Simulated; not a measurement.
# SbI6Rb2, a composed functional: a self-consistent calculation at fixed positions

Program: an electronic-structure code (development build), plane waves with its own PAW datasets. The cell is a known structure type with other elements put in, then strained and with its atoms displaced. It was generated, and needn't be a real material.

## Input

Lengths are in Å, energies in eV and positions fractional. Keys for the starting density, mixing and convergence are left out.

```yaml
crystal:
  lattice:
    - [-0.026478, 5.612515, 5.694315]
    - [5.714459, -0.050493, 5.71833]
    - [5.646835, 5.568905, 0.017131]
  atoms:
    - { symbol: Sb, position: [0.014326, 0.98885, 0.990125] }
    - { symbol: I, position: [0.756206, 0.244594, 0.233175] }
    - { symbol: I, position: [0.234742, 0.77018, 0.238807] }
    - { symbol: I, position: [0.238023, 0.756549, 0.754134] }
    - { symbol: I, position: [0.769815, 0.247019, 0.747228] }
    - { symbol: I, position: [0.251309, 0.227572, 0.754502] }
    - { symbol: I, position: [0.763581, 0.757328, 0.228359] }
    - { symbol: Rb, position: [0.253765, 0.232244, 0.250062] }
    - { symbol: Rb, position: [0.75701, 0.752027, 0.761565] }
kpoints:
  mp_grid: { grid: [3, 3, 3], shift: [0.0, 0.5, 0.5] }
magnetization:
  spin_polarized: false
scf:
  occupations: { method: fermi_dirac }
  lower_state_search: "off"
hamiltonian:
  pseudopotentials: { kind: paw }
  xc: { exchange: r2scan, correlation: pbe }
basis:
  ecutwfc: 500
```

## Result

- Free energy: -58227.2608 eV per cell, -6469.6956 eV per atom (its zero depends on the PAW datasets)
- Energy extrapolated to zero smearing: -58227.2153 eV per cell
- Valence electrons: 135
- k-points at the start of the run: 14
- Spin: not polarised

Electrons near each atom are the smooth valence density's integral over a sphere (radii in Å: Sb 1.40, I 1.40, Rb 1.40). The spheres may overlap, only waves up to 11 Å⁻¹ are summed, and the values aren't ionic charges.

| Atom | Electrons |
|---|---|
| Sb 1 | 13.19 |
| I 2 | 15.15 |
| I 3 | 15.19 |
| I 4 | 15.18 |
| I 5 | 15.16 |
| I 6 | 15.17 |
| I 7 | 15.16 |
| Rb 8 | 7.45 |
| Rb 9 | 7.45 |

Long-wave Fourier components of the smooth valence density, as its integral over the cell times exp(-iG·r), in electrons:

| h k l | d, Å | Re | Im |
|---|---|---|---|
| 0 1 0 | 6.601 | 20.0 | 0.87 |
| 1 0 0 | 6.564 | 19.3 | -1.13 |
| 1 1 1 | 6.522 | 16.2 | 0.67 |
| 0 0 1 | 6.496 | 18.7 | 1.00 |
| 1 1 0 | 5.698 | 27.8 | -2.04 |
| 0 1 1 | 5.693 | 27.5 | 3.06 |
| 1 0 1 | 5.615 | 27.7 | 1.65 |
| 1 2 1 | 4.042 | -3.11 | -4.23 |
| 1 -1 0 | 4.032 | -3.07 | -6.49 |
| 1 0 -1 | 4.013 | -3.05 | 0.01 |
| 0 1 -1 | 4.002 | -2.74 | 2.55 |
| 2 1 1 | 3.997 | -2.98 | 1.44 |
| 1 1 2 | 3.965 | -3.29 | 0.33 |
| 0 2 1 | 3.452 | 9.81 | 1.92 |

This state isn't known to be the ground state.
